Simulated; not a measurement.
# Ag2Al2Te4, a composed functional: a self-consistent calculation at fixed positions

Program: an electronic-structure code (development build), plane waves with its own PAW datasets. The cell is a crystal's, with a point defect. It was generated, and needn't be a real material.

## Input

Lengths are in Å, energies in eV and positions fractional. Keys for the starting density, mixing and convergence are left out.

```yaml
crystal:
  lattice:
    - [-0.010304, 6.4123, -0.014816]
    - [6.424175, -0.010304, 0.007594]
    - [3.199801, 3.214918, -6.041937]
  atoms:
    - { symbol: Ag, position: [0.478314, 0.490679, 0.015906] }
    - { symbol: Al, position: [0.238052, 0.749572, 0.504955] }
    - { symbol: Al, position: [0.005814, 0.984105, 0.005956] }
    - { symbol: Ag, position: [0.752744, 0.247226, 0.517413] }
    - { symbol: Te, position: [0.37805, 0.382371, 0.733631] }
    - { symbol: Te, position: [0.608885, 0.123422, 0.253147] }
    - { symbol: Te, position: [0.868087, 0.863374, 0.757672] }
    - { symbol: Te, position: [0.125069, 0.632985, 0.245847] }
kpoints:
  mp_grid: { grid: [3, 3, 3], shift: [0.0, 0.0, 0.0] }
magnetization:
  spin_polarized: false
scf:
  occupations: { method: fermi_dirac }
  lower_state_search: "off"
hamiltonian:
  pseudopotentials: { kind: paw }
  xc:
    exchange: { pbe: { weight: 1.0, kappa: 0.578, mu: 0.2141 } }
    correlation: pbesol
basis:
  ecutwfc: 420
```

## Result

- Free energy: -44171.1655 eV per cell, -5521.3957 eV per atom (its zero depends on the PAW datasets)
- Energy extrapolated to zero smearing: -44171.1639 eV per cell
- Valence electrons: 108
- k-points at the start of the run: 14
- Spin: not polarised

Electrons near each atom are the smooth valence density's integral over a sphere (radii in Å: Ag 1.40, Al 1.40, Te 1.40). The spheres may overlap, only waves up to 11 Å⁻¹ are summed, and the values aren't ionic charges.

| Atom | Electrons |
|---|---|
| Ag 1 | 18.14 |
| Al 2 | 1.96 |
| Al 3 | 1.89 |
| Ag 4 | 18.11 |
| Te 5 | 14.18 |
| Te 6 | 14.16 |
| Te 7 | 14.19 |
| Te 8 | 14.24 |

Long-wave Fourier components of the smooth valence density, as the integral over the cell of the density times exp(-iG·r), in electrons:

| h k l | d, Å | Re | Im |
|---|---|---|---|
| 0 0 1 | 6.038 | -0.65 | 0.07 |
| 0 1 0 | 5.677 | -15.2 | -14.1 |
| 1 0 1 | 5.674 | -16.9 | -14.2 |
| 0 1 1 | 5.666 | -13.1 | 15.9 |
| 1 0 0 | 5.653 | -15.9 | 12.2 |
| 1 -1 0 | 4.546 | -0.01 | -0.29 |
| 1 1 1 | 4.531 | -0.01 | 2.70 |
| 1 -1 1 | 3.640 | 27.9 | 41.0 |
| 1 1 2 | 3.627 | 32.3 | -46.5 |
| 1 -1 -1 | 3.623 | 30.7 | -39.8 |
| 1 1 0 | 3.621 | 28.6 | 46.2 |
| 1 0 2 | 3.416 | -11.7 | 15.2 |
| 0 1 -1 | 3.415 | -13.4 | 13.7 |
| 0 1 2 | 3.408 | -16.8 | -9.37 |

This state isn't known to be the ground state.
